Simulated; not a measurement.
# K4Mn2, a composed functional: a self-consistent calculation at fixed positions

Program: an electronic-structure code (development build), plane waves with its own PAW datasets. The cell is a known structure type with other elements put in, at an estimated volume. It was generated, and needn't be a real material.

## Input

Lengths are in Å, energies in eV and positions fractional. Keys for the starting density, mixing and convergence are left out.

```yaml
crystal:
  lattice:
    - [3.23447, 5.596613, 0.0]
    - [3.23447, -5.596613, 0.0]
    - [0.0, 0.0, -6.821791]
  atoms:
    - { symbol: K, position: [0.6667, 0.3333, 0.75] }
    - { symbol: K, position: [0.3333, 0.6667, 0.25] }
    - { symbol: Mn, position: [0.3333, 0.6667, 0.75], spin: 4.5 }
    - { symbol: Mn, position: [0.6667, 0.3333, 0.25], spin: -4.5 }
    - { symbol: K, position: [0.0, 0.0, 0.0] }
    - { symbol: K, position: [0.0, 0.0, 0.5] }
kpoints:
  mp_grid: { grid: [2, 2, 2], shift: [0, 0, 0] }
magnetization:
  spin_polarized: true
scf:
  occupations: { method: gaussian, width: 0.201 }
hamiltonian:
  pseudopotentials: { kind: paw }
  xc:
    exchange: pbe
    correlation: pbe
    exx: { coeff: 0.239, omega: 0.333 }
basis:
  ecutwfc: 420
```

## Result

The hybrid ran on the mesh above. Its free energy and density were then corrected to a 3×3×3 mesh, by adding the change that a PBE run showed between the two meshes.

- Free energy: -13946.7305 eV per cell, -2324.4551 eV per atom (its zero depends on the PAW datasets)
- Valence electrons: 66
- k-points at the start of the run: 6
- Spin: collinear
- Total spin moment of the cell: about 0.6 μB

Electrons near each atom are the smooth valence density's integral over a sphere (radii in Å: K 1.40, Mn 1.40). The spheres may overlap, only waves up to 11 Å⁻¹ are summed, and the values aren't ionic charges. The spin moments are the program's own, from other spheres that don't overlap.

| Atom | Electrons | Spin moment, μB |
|---|---|---|
| K 1 | 7.85 | 0.02 |
| K 2 | 7.85 | 0.02 |
| Mn 3 | 13.55 | 5.11 |
| Mn 4 | 13.57 | -4.95 |
| K 5 | 7.83 | 0.01 |
| K 6 | 7.83 | 0.01 |

Long-wave Fourier components of the smooth valence density, as its integral over the cell times exp(-iG·r), in electrons:

| h k l | d, Å | Re | Im |
|---|---|---|---|
| 0 0 1 | 6.822 | 0.00 | 0.05 |
| 0 1 0 | 5.601 | -6.00 | 0.02 |
| 1 0 0 | 5.601 | -6.00 | -0.02 |
| 1 -1 0 | 5.597 | -6.02 | 0.02 |
| 0 1 1 | 4.329 | -9.85 | 0.00 |
| 0 1 -1 | 4.329 | 9.85 | 0.00 |
| 1 0 1 | 4.329 | 9.85 | 0.00 |
| 1 0 -1 | 4.329 | -9.85 | 0.00 |
| 1 -1 1 | 4.327 | -9.85 | 0.00 |
| 1 -1 -1 | 4.327 | 9.85 | 0.00 |
| 0 0 2 | 3.411 | -21.8 | 0.00 |
| 1 1 0 | 3.235 | 42.5 | 0.00 |
| 1 -2 0 | 3.232 | 42.5 | 0.00 |
| 2 -1 0 | 3.232 | 42.5 | 0.00 |

This state isn't known to be the ground state.
